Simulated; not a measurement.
# K2LiAlF6, r2SCAN: a self-consistent calculation at fixed positions

Program: an electronic-structure code (development build), plane waves with its own PAW datasets. The cell is strained, with displaced atoms. It was generated, and needn't be a real material.

## Input

Lengths are in Å, energies in eV and positions fractional. Keys for the starting density, mixing and convergence are left out.

```yaml
crystal:
  lattice:
    - [0.009302, 3.870593, 3.883335]
    - [3.833952, 0.010519, 3.882118]
    - [3.833011, 3.868434, 0.01146]
  atoms:
    - { symbol: K, position: [0.236067, 0.237732, 0.276027] }
    - { symbol: K, position: [0.765229, 0.753187, 0.748994] }
    - { symbol: Li, position: [0.486517, 0.529535, 0.48637] }
    - { symbol: Al, position: [0.027565, 0.975125, 0.015475] }
    - { symbol: F, position: [0.76582, 0.244751, 0.238805] }
    - { symbol: F, position: [0.227085, 0.764211, 0.242297] }
    - { symbol: F, position: [0.229107, 0.794086, 0.765227] }
    - { symbol: F, position: [0.739228, 0.228934, 0.769505] }
    - { symbol: F, position: [0.233477, 0.210825, 0.765893] }
    - { symbol: F, position: [0.795578, 0.757075, 0.226403] }
kpoints:
  mp_grid: { grid: [4, 4, 4], shift: [0.0, 0.5, 0.5] }
magnetization:
  spin_polarized: false
scf:
  occupations: { method: gaussian, width: 0.1507 }
  lower_state_search: "off"
hamiltonian:
  pseudopotentials: { kind: paw }
  xc: r2scan
basis:
  ecutwfc: 500
```

## Result

- Free energy: -8705.6070 eV per cell, -870.5607 eV per atom (its zero depends on the PAW datasets)
- Energy extrapolated to zero smearing: -8705.6070 eV per cell
- Valence electrons: 66
- k-points at the start of the run: 32
- Spin: not polarised

Electrons near each atom are the smooth valence density's integral over a sphere (radii in Å: K 1.40, Li 1.40, Al 1.40, F 0.96). The spheres may overlap, only waves up to 11 Å⁻¹ are summed, and the values aren't ionic charges.

| Atom | Electrons |
|---|---|
| K 1 | 7.90 |
| K 2 | 7.90 |
| Li 3 | 3.22 |
| Al 4 | 5.79 |
| F 5 | 6.79 |
| F 6 | 6.87 |
| F 7 | 6.87 |
| F 8 | 6.77 |
| F 9 | 6.84 |
| F 10 | 6.83 |

Long-wave Fourier components of the smooth valence density, as its integral over the cell times exp(-iG·r), in electrons:

| h k l | d, Å | Re | Im |
|---|---|---|---|
| 1 1 1 | 4.465 | 2.70 | -0.08 |
| 1 0 0 | 4.451 | 4.60 | -0.45 |
| 0 1 0 | 4.449 | 4.86 | 0.47 |
| 0 0 1 | 4.448 | 1.60 | -0.16 |
| 1 1 0 | 3.877 | 3.61 | -0.37 |
| 1 0 1 | 3.864 | 3.00 | -0.53 |
| 0 1 1 | 3.829 | 3.36 | 3.42 |
| 2 1 1 | 2.741 | 1.65 | -3.11 |
| 0 1 -1 | 2.732 | 1.04 | -1.93 |
| 1 2 1 | 2.728 | 1.97 | 1.71 |
| 1 1 2 | 2.723 | 0.90 | 0.25 |
| 1 0 -1 | 2.721 | 1.21 | 2.96 |
| 1 -1 0 | 2.717 | 1.01 | -4.26 |
| 2 2 1 | 2.339 | -4.14 | -0.55 |

This state isn't known to be the ground state.
